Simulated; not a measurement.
# RbZn4As3, r2SCAN: a self-consistent calculation at fixed positions

Program: an electronic-structure code (development build), plane waves with its own PAW datasets. The cell is strained, with displaced atoms. It was generated, and needn't be a real material.

## Input

Lengths are in Å, energies in eV and positions fractional. Keys for the starting density, mixing and convergence are left out.

```yaml
crystal:
  lattice:
    - [4.001971, 0.034745, 0.023245]
    - [0.034745, 4.053121, -0.04237]
    - [0.057704, -0.105178, 10.606237]
  atoms:
    - { symbol: Rb, position: [0.006372, 0.012376, 0.49738] }
    - { symbol: Zn, position: [0.983869, 0.508665, 0.160358] }
    - { symbol: Zn, position: [0.48784, 0.002918, 0.156601] }
    - { symbol: Zn, position: [0.008097, 0.499738, 0.841953] }
    - { symbol: Zn, position: [0.504449, 0.993397, 0.842827] }
    - { symbol: As, position: [0.507961, 0.504148, 0.291527] }
    - { symbol: As, position: [0.50458, 0.493245, 0.703646] }
    - { symbol: As, position: [0.008448, 0.987254, 0.001371] }
kpoints:
  mp_grid: { grid: [5, 5, 2], shift: [0.0, 0.0, 0.0] }
magnetization:
  spin_polarized: false
scf:
  occupations: { method: fermi_dirac }
  lower_state_search: "off"
hamiltonian:
  pseudopotentials: { kind: paw }
  xc: r2scan
basis:
  ecutwfc: 500
```

## Result

- Free energy: -31177.3010 eV per cell, -3897.1626 eV per atom (its zero depends on the PAW datasets)
- Energy extrapolated to zero smearing: -31177.2986 eV per cell
- Valence electrons: 102
- k-points at the start of the run: 26
- Spin: not polarised

Electrons near each atom are the smooth valence density's integral over a sphere (radii in Å: Rb 1.40, Zn 1.40, As 1.40). The spheres may overlap, only waves up to 11 Å⁻¹ are summed, and the values aren't ionic charges.

| Atom | Electrons |
|---|---|
| Rb 1 | 7.47 |
| Zn 2 | 11.35 |
| Zn 3 | 11.32 |
| Zn 4 | 11.30 |
| Zn 5 | 11.28 |
| As 6 | 14.27 |
| As 7 | 14.23 |
| As 8 | 14.34 |

Long-wave Fourier components of the smooth valence density, as its integral over the cell times exp(-iG·r), in electrons:

| h k l | d, Å | Re | Im |
|---|---|---|---|
| 0 0 1 | 10.604 | 23.5 | -0.44 |
| 0 0 2 | 5.302 | -19.5 | -0.58 |
| 0 1 0 | 4.052 | -6.46 | 1.05 |
| 1 0 0 | 4.001 | -6.44 | 0.10 |
| 0 1 -1 | 3.811 | 12.0 | 1.81 |
| 0 1 1 | 3.760 | 13.5 | 1.78 |
| 1 0 1 | 3.758 | 12.9 | -0.83 |
| 1 0 -1 | 3.729 | 11.6 | -0.48 |
| 0 0 3 | 3.535 | -13.4 | 0.50 |
| 0 1 -2 | 3.252 | 34.2 | 0.00 |
| 1 0 2 | 3.212 | 32.8 | -0.84 |
| 0 1 2 | 3.188 | 32.9 | 0.70 |
| 1 0 -2 | 3.176 | 32.0 | -2.13 |
| 1 1 0 | 2.872 | 0.47 | -1.38 |

This state isn't known to be the ground state.
